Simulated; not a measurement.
# AuTb2Si4Al6, a composed functional: a self-consistent calculation at fixed positions

Program: an electronic-structure code (development build), plane waves with its own PAW datasets. The cell is a known structure type with other elements put in, then strained and with its atoms displaced. It was generated, and needn't be a real material.

## Input

Lengths are in Å, energies in eV and positions fractional. Keys for the starting density, mixing and convergence are left out.

```yaml
crystal:
  lattice:
    - [2.157225, 3.485913, 0.02638]
    - [-2.117932, 3.463227, 0.019679]
    - [0.013839, -2.20948, 16.929366]
  atoms:
    - { symbol: Au, position: [0.086773, 0.901732, 0.987987] }
    - { symbol: Tb, position: [0.468172, 0.392264, 0.299334] }
    - { symbol: Tb, position: [0.589269, 0.619828, 0.699683] }
    - { symbol: Si, position: [0.171049, 0.119678, 0.395085] }
    - { symbol: Si, position: [0.852933, 0.881671, 0.610544] }
    - { symbol: Al, position: [0.711414, 0.711429, 0.03894] }
    - { symbol: Al, position: [0.308615, 0.347636, 0.953322] }
    - { symbol: Al, position: [0.806903, 0.852341, 0.447468] }
    - { symbol: Al, position: [0.252561, 0.181548, 0.552992] }
    - { symbol: Si, position: [0.768438, 0.688571, 0.206698] }
    - { symbol: Si, position: [0.239348, 0.295407, 0.798489] }
    - { symbol: Al, position: [0.105284, 0.03217, 0.155198] }
    - { symbol: Al, position: [0.978403, 0.962069, 0.83746] }
kpoints:
  mp_grid: { grid: [5, 5, 1], shift: [0.0, 0.0, 0.5] }
magnetization:
  spin_polarized: false
scf:
  occupations: { method: fermi_dirac }
  lower_state_search: "off"
hamiltonian:
  pseudopotentials: { kind: paw }
  xc: { exchange: { rpw86: 0.45, b88: 0.55 }, correlation: pbe }
basis:
  ecutwfc: 420
```

## Result

- Free energy: -39010.7652 eV per cell, -3000.8281 eV per atom (its zero depends on the PAW datasets)
- Energy extrapolated to zero smearing: -39009.9330 eV per cell
- Valence electrons: 91
- k-points at the start of the run: 13
- Spin: not polarised

Electrons near each atom are the smooth valence density's integral over a sphere (radii in Å: Au 1.40, Tb 1.40, Si 1.40, Al 1.40). The spheres may overlap, only waves up to 11 Å⁻¹ are summed, and the values aren't ionic charges.

| Atom | Electrons |
|---|---|
| Au 1 | 18.50 |
| Tb 2 | 16.99 |
| Tb 3 | 17.03 |
| Si 4 | 3.50 |
| Si 5 | 3.53 |
| Al 6 | 2.46 |
| Al 7 | 2.98 |
| Al 8 | 2.11 |
| Al 9 | 2.10 |
| Si 10 | 3.47 |
| Si 11 | 3.61 |
| Al 12 | 2.07 |
| Al 13 | 2.31 |

Long-wave Fourier components of the smooth valence density, as its integral over the cell times exp(-iG·r), in electrons:

| h k l | d, Å | Re | Im |
|---|---|---|---|
| 0 0 1 | 16.944 | 6.53 | 1.66 |
| 0 0 2 | 8.472 | -9.23 | 2.75 |
| 0 0 3 | 5.648 | 37.0 | 3.97 |
| 0 0 4 | 4.236 | 21.1 | 4.64 |
| 1 0 0 | 3.652 | -9.04 | -3.27 |
| 1 0 -1 | 3.617 | 24.3 | -11.2 |
| 0 1 0 | 3.615 | -5.57 | 8.62 |
| 0 1 -1 | 3.585 | 28.8 | 6.16 |
| 1 0 1 | 3.525 | 10.8 | -5.71 |
| 0 1 1 | 3.488 | -0.72 | 9.09 |
| 1 1 -1 | 3.463 | -8.04 | 5.10 |
| 1 1 0 | 3.448 | 19.7 | -1.29 |
| 1 0 -2 | 3.433 | 19.1 | -11.0 |
| 0 1 -2 | 3.409 | 14.9 | 5.68 |

This state isn't known to be the ground state.
